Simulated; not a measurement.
# Ba6N3, a composed functional: a self-consistent calculation at fixed positions

Program: an electronic-structure code (development build), plane waves with its own PAW datasets. The cell is a slab in vacuum. It was generated, and needn't be a real material.

## Input

Lengths are in Å, energies in eV and positions fractional. Keys for the starting density, mixing and convergence are left out.

```yaml
crystal:
  lattice:
    - [3.962068, 0.0, 0.0]
    - [0.291301, -7.640037, 0.0]
    - [0.0, 0.0, 18.114659]
  atoms:
    - { symbol: Ba, position: [0.86824, 0.706094, 0.153975] }
    - { symbol: Ba, position: [0.430089, 0.60537, 0.318695] }
    - { symbol: Ba, position: [0.974437, 0.496322, 0.50755] }
    - { symbol: Ba, position: [0.362756, 0.11499, 0.146968] }
    - { symbol: Ba, position: [0.95766, 0.996192, 0.319213] }
    - { symbol: Ba, position: [0.399848, 0.854998, 0.479769] }
    - { symbol: "N", position: [0.944841, 0.01254, 0.042557] }
    - { symbol: "N", position: [0.361933, 0.865113, 0.235556] }
    - { symbol: "N", position: [0.851526, 0.746028, 0.379794] }
kpoints:
  mp_grid: { grid: [5, 3, 1], shift: [0.5, 0.0, 0.0] }
magnetization:
  spin_polarized: false
scf:
  occupations: { method: fermi_dirac }
  lower_state_search: "off"
hamiltonian:
  pseudopotentials: { kind: paw }
  xc: { exchange: { rpw86: 0.22, slater: 0.78 }, correlation: lyp }
basis:
  ecutwfc: 420
```

## Result

- Free energy: -35760.8685 eV per cell, -3973.4298 eV per atom (its zero depends on the PAW datasets)
- Energy extrapolated to zero smearing: -35760.7007 eV per cell
- Valence electrons: 75
- k-points at the start of the run: 8
- Spin: not polarised

Electrons near each atom are the smooth valence density's integral over a sphere (radii in Å: Ba 1.40, N 1.02). The spheres may overlap, only waves up to 11 Å⁻¹ are summed, and the values aren't ionic charges.

| Atom | Electrons |
|---|---|
| Ba 1 | 7.38 |
| Ba 2 | 7.59 |
| Ba 3 | 7.39 |
| Ba 4 | 7.44 |
| Ba 5 | 7.62 |
| Ba 6 | 7.45 |
| N 7 | 4.28 |
| N 8 | 4.75 |
| N 9 | 4.80 |

Long-wave Fourier components of the smooth valence density, as its integral over the cell times exp(-iG·r), in electrons:

| h k l | d, Å | Re | Im |
|---|---|---|---|
| 0 0 1 | 18.115 | -14.3 | -43.6 |
| 0 0 2 | 9.057 | 0.08 | 0.05 |
| 0 1 0 | 7.640 | 10.7 | 22.1 |
| 0 1 1 | 7.040 | 24.4 | -20.5 |
| 0 1 -1 | 7.040 | -4.35 | -0.72 |
| 0 0 3 | 6.038 | -8.79 | -4.50 |
| 0 1 2 | 5.840 | -11.0 | -6.00 |
| 0 1 -2 | 5.840 | 3.81 | 1.13 |
| 0 1 3 | 4.737 | 4.04 | -4.27 |
| 0 1 -3 | 4.737 | 2.93 | 2.85 |
| 0 0 4 | 4.529 | 1.75 | -4.33 |
| 1 0 0 | 3.959 | 4.83 | -1.61 |
| 0 1 4 | 3.896 | -2.24 | 0.58 |
| 0 1 -4 | 3.896 | 1.95 | 0.82 |

This state isn't known to be the ground state.
